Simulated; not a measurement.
# Si2Ir2Nd, PBE: a self-consistent calculation at fixed positions

Program: an electronic-structure code (development build), plane waves with its own PAW datasets. The cell is strained, with displaced atoms. It was generated, and needn't be a real material.

## Input

Lengths are in Å, energies in eV and positions fractional. Keys for the starting density, mixing and convergence are left out.

```yaml
crystal:
  lattice:
    - [-0.043837, 4.094986, -0.017114]
    - [4.056742, -0.043837, 0.022904]
    - [1.978098, 2.046761, -5.131678]
  atoms:
    - { symbol: Si, position: [0.377327, 0.361338, 0.245661] }
    - { symbol: Si, position: [0.624651, 0.626954, 0.75818] }
    - { symbol: Ir, position: [0.743476, 0.231861, 0.485103] }
    - { symbol: Ir, position: [0.230598, 0.761826, 0.50793] }
    - { symbol: Nd, position: [0.996517, 0.988313, 0.000736] }
kpoints:
  mp_grid: { grid: [5, 5, 4], shift: [0.0, 0.5, 0.5] }
magnetization:
  spin_polarized: false
scf:
  occupations: { method: fermi_dirac }
  lower_state_search: "off"
hamiltonian:
  pseudopotentials: { kind: paw }
  xc: pbe
basis:
  ecutwfc: 420
```

## Result

- Free energy: -32476.6203 eV per cell, -6495.3241 eV per atom (its zero depends on the PAW datasets)
- Energy extrapolated to zero smearing: -32476.3347 eV per cell
- Valence electrons: 56
- k-points at the start of the run: 50
- Spin: not polarised

Electrons near each atom are the smooth valence density's integral over a sphere (radii in Å: Si 1.40, Ir 1.40, Nd 1.40). The spheres may overlap, only waves up to 11 Å⁻¹ are summed, and the values aren't ionic charges.

| Atom | Electrons |
|---|---|
| Si 1 | 4.03 |
| Si 2 | 3.94 |
| Ir 3 | 16.24 |
| Ir 4 | 16.24 |
| Nd 5 | 11.56 |

Long-wave Fourier components of the smooth valence density, as the integral over the cell of the density times exp(-iG·r), in electrons:

| h k l | d, Å | Re | Im |
|---|---|---|---|
| 0 0 1 | 5.134 | -17.3 | -0.67 |
| 1 0 1 | 3.814 | 6.56 | 0.28 |
| 1 0 0 | 3.792 | 6.83 | 0.28 |
| 0 1 0 | 3.787 | 8.26 | 0.58 |
| 0 1 1 | 3.758 | 1.61 | 0.35 |
| 1 -1 0 | 2.913 | -10.9 | -1.62 |
| 1 1 1 | 2.851 | -10.8 | -1.75 |
| 1 0 2 | 2.637 | 4.56 | -0.19 |
| 0 1 -1 | 2.630 | 6.01 | 0.47 |
| 1 0 -1 | 2.616 | 4.33 | 0.03 |
| 0 1 2 | 2.602 | 10.1 | 0.61 |
| 0 0 2 | 2.567 | 20.3 | 0.71 |
| 1 -1 1 | 2.549 | 21.5 | 1.11 |
| 1 -1 -1 | 2.519 | 21.0 | 0.41 |

This state isn't known to be the ground state. Spin polarisation was switched off, and a magnetic state may lie much lower.
